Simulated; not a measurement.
# LiSe3, r2SCAN: a self-consistent calculation at fixed positions

Program: an electronic-structure code (development build), plane waves with its own PAW datasets. The cell is a known structure type with other elements put in, then strained and with its atoms displaced. It was generated, and needn't be a real material.

## Input

Lengths are in Å, energies in eV and positions fractional. Keys for the starting density, mixing and convergence are left out.

```yaml
crystal:
  lattice:
    - [4.548279, -0.064143, -0.134168]
    - [-0.064143, 4.425721, 0.0239]
    - [-0.134168, 0.0239, 4.523242]
  atoms:
    - { symbol: Li, position: [0.007757, 0.9787, 0.985888] }
    - { symbol: Se, position: [0.983095, 0.506688, 0.500204] }
    - { symbol: Se, position: [0.508832, 0.991106, 0.516229] }
    - { symbol: Se, position: [0.491924, 0.495996, 0.009446] }
kpoints:
  mp_grid: { grid: [4, 4, 4], shift: [0.0, 0.5, 0.0] }
magnetization:
  spin_polarized: false
scf:
  occupations: { method: fermi_dirac }
  lower_state_search: "off"
hamiltonian:
  pseudopotentials: { kind: paw }
  xc: r2scan
basis:
  ecutwfc: 500
```

## Result

- Free energy: -16639.2662 eV per cell, -4159.8165 eV per atom (its zero depends on the PAW datasets)
- Energy extrapolated to zero smearing: -16639.2259 eV per cell
- Valence electrons: 51
- k-points at the start of the run: 32
- Spin: not polarised

Electrons near each atom are the smooth valence density's integral over a sphere (radii in Å: Li 1.40, Se 1.40). The spheres may overlap, only waves up to 11 Å⁻¹ are summed, and the values aren't ionic charges.

| Atom | Electrons |
|---|---|
| Li 1 | 2.33 |
| Se 2 | 14.69 |
| Se 3 | 14.68 |
| Se 4 | 14.69 |

Long-wave Fourier components of the smooth valence density, as its integral over the cell times exp(-iG·r), in electrons:

| h k l | d, Å | Re | Im |
|---|---|---|---|
| 1 0 0 | 4.541 | -11.1 | 1.35 |
| 0 0 1 | 4.517 | -11.0 | 0.78 |
| 0 1 0 | 4.424 | -11.0 | 1.25 |
| 1 0 -1 | 3.301 | -9.54 | -2.22 |
| 1 -1 0 | 3.214 | -9.36 | -0.47 |
| 0 1 1 | 3.176 | -9.49 | 0.84 |
| 0 1 -1 | 3.146 | -9.25 | -3.07 |
| 1 1 0 | 3.125 | -9.40 | 0.29 |
| 1 0 1 | 3.112 | -9.50 | -2.72 |
| 1 -1 -1 | 2.681 | 31.4 | 1.77 |
| 1 1 -1 | 2.612 | 30.9 | 2.95 |
| 1 -1 1 | 2.561 | 30.3 | -1.11 |
| 1 1 1 | 2.530 | 30.2 | 0.07 |
| 2 0 0 | 2.271 | 27.5 | 1.62 |

This state isn't known to be the ground state.
